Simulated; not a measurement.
# Sc2Si2Sm2, PBE: a self-consistent calculation at fixed positions

Program: an electronic-structure code (development build), plane waves with its own PAW datasets. The cell is strained, with displaced atoms. It was generated, and needn't be a real material.

## Input

Lengths are in Å, energies in eV and positions fractional. Keys for the starting density, mixing and convergence are left out.

```yaml
crystal:
  lattice:
    - [-0.11628, 4.221795, -0.034659]
    - [4.246167, -0.11628, 0.035158]
    - [2.00066, 2.116129, -7.676578]
  atoms:
    - { symbol: Sc, position: [0.501264, 0.961016, 0.002149] }
    - { symbol: Sc, position: [0.039669, 0.500654, 0.024993] }
    - { symbol: Si, position: [0.15682, 0.159149, 0.763974] }
    - { symbol: Si, position: [0.946312, 0.944167, 0.219998] }
    - { symbol: Sm, position: [0.340901, 0.307605, 0.335361] }
    - { symbol: Sm, position: [0.692534, 0.691462, 0.661343] }
kpoints:
  mp_grid: { grid: [5, 5, 3], shift: [0.5, 0.0, 0.0] }
magnetization:
  spin_polarized: false
scf:
  occupations: { method: fermi_dirac }
  lower_state_search: "off"
hamiltonian:
  pseudopotentials: { kind: paw }
  xc: pbe
basis:
  ecutwfc: 420
```

## Result

- Free energy: -22025.5836 eV per cell, -3670.9306 eV per atom (its zero depends on the PAW datasets)
- Energy extrapolated to zero smearing: -22024.7536 eV per cell
- Valence electrons: 62
- k-points at the start of the run: 38
- Spin: not polarised

Electrons near each atom are the smooth valence density's integral over a sphere (radii in Å: Sc 1.40, Si 1.40, Sm 1.40). The spheres may overlap, only waves up to 11 Å⁻¹ are summed, and the values aren't ionic charges.

| Atom | Electrons |
|---|---|
| Sc 1 | 9.79 |
| Sc 2 | 9.83 |
| Si 3 | 3.33 |
| Si 4 | 3.57 |
| Sm 5 | 13.76 |
| Sm 6 | 13.69 |

Long-wave Fourier components of the smooth valence density, as its integral over the cell times exp(-iG·r), in electrons:

| h k l | d, Å | Re | Im |
|---|---|---|---|
| 0 0 1 | 7.675 | 5.89 | -1.80 |
| 0 1 0 | 4.105 | -5.02 | 0.76 |
| 1 0 1 | 4.082 | -9.46 | -2.73 |
| 0 1 1 | 4.071 | -10.8 | 2.01 |
| 1 0 0 | 4.050 | -6.99 | -1.98 |
| 0 0 2 | 3.838 | 1.21 | -3.21 |
| 0 1 -1 | 3.291 | 17.0 | 1.12 |
| 1 0 2 | 3.280 | 15.9 | -4.59 |
| 0 1 2 | 3.240 | 17.0 | 4.37 |
| 1 0 -1 | 3.229 | 17.0 | -2.24 |
| 1 -1 0 | 3.075 | 7.46 | 1.27 |
| 1 1 1 | 2.912 | 6.36 | -1.61 |
| 1 -1 1 | 2.878 | -21.2 | 4.91 |
| 1 -1 -1 | 2.832 | -18.5 | 2.78 |

This state isn't known to be the ground state.
